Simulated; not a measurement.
# Er2S4Rb2, PBE: a self-consistent calculation at fixed positions

Program: an electronic-structure code (development build), plane waves with its own PAW datasets. The cell matches entry 4030787 of the Crystallography Open Database, at 0.971 times its volume per atom.

## Input

Lengths are in Å, energies in eV and positions fractional. Keys for the starting density, mixing and convergence are left out.

```yaml
crystal:
  lattice:
    - [3.98624614, 2.30146802, 15.05123767]
    - [-1.99312307, 1.15073401, 7.52561884]
    - [0.0, -2.30145812, 7.52561884]
  atoms:
    - { symbol: Er, position: [0.25, 0.5, 0.5], spin: 3.0 }
    - { symbol: Er, position: [0.75, 0.5, 0.5], spin: -3.0 }
    - { symbol: S, position: [0.11555, 0.2311, 0.2311] }
    - { symbol: S, position: [0.61555, 0.2311, 0.2311] }
    - { symbol: S, position: [0.38445, 0.7689, 0.7689] }
    - { symbol: S, position: [0.88445, 0.7689, 0.7689] }
    - { symbol: Rb, position: [0.0, 0.0, 0.0] }
    - { symbol: Rb, position: [0.5, 0.0, 0.0] }
kpoints:
  mp_grid: { grid: [3, 5, 5], shift: [0.5, 0.0, 0.0] }
magnetization:
  spin_polarized: true
scf:
  occupations: { method: fermi_dirac, width: 0.027 }
hamiltonian:
  pseudopotentials: { kind: paw }
  xc: pbe
basis:
  ecutwfc: 420
```

## Result

- Free energy: -34331.2757 eV per cell, -4291.4095 eV per atom (its zero depends on the PAW datasets)
- Energy extrapolated to zero smearing: -34331.2757 eV per cell
- Valence electrons: 86
- k-points at the start of the run: 38 (the crystal's symmetry wasn't imposed)
- Spin: collinear
- Total spin moment of the cell: about 0.0 μB

Electrons near each atom are the smooth valence density's integral over a sphere (radii in Å: Er 1.40, S 1.32, Rb 1.40). The spheres may overlap, only waves up to 11 Å⁻¹ are summed, and the values aren't ionic charges. The spin moments are the program's own, from other spheres that don't overlap.

| Atom | Electrons | Spin moment, μB |
|---|---|---|
| Er 1 | 19.87 | 2.80 |
| Er 2 | 19.87 | -2.80 |
| S 3 | 5.41 | 0.02 |
| S 4 | 5.41 | -0.02 |
| S 5 | 5.41 | 0.02 |
| S 6 | 5.41 | -0.02 |
| Rb 7 | 7.50 | 0.00 |
| Rb 8 | 7.50 | 0.00 |

Long-wave Fourier components of the smooth valence density, as its integral over the cell times exp(-iG·r), in electrons:

| h k l | d, Å | Re | Im |
|---|---|---|---|
| 2 1 1 | 7.526 | -32.4 | 0.00 |
| 4 2 2 | 3.763 | 32.0 | 0.00 |
| 0 0 1 | 3.413 | -19.7 | 0.00 |
| 0 1 0 | 3.413 | -19.7 | 0.00 |
| 2 0 0 | 3.413 | -19.7 | 0.00 |
| 2 1 0 | 3.301 | 27.7 | 0.00 |
| 0 1 1 | 3.301 | 27.7 | 0.00 |
| 2 0 1 | 3.301 | 27.7 | 0.00 |
| 2 2 1 | 2.945 | 46.0 | 0.00 |
| 4 1 1 | 2.945 | 46.0 | 0.00 |
| 2 1 2 | 2.945 | 46.0 | 0.00 |
| 4 2 1 | 2.743 | -14.7 | 0.00 |
| 2 2 2 | 2.743 | -14.7 | 0.00 |
| 4 1 2 | 2.743 | -14.7 | 0.00 |

This state isn't known to be the ground state. An open f shell has many self-consistent states, and a run often ends in a higher one.
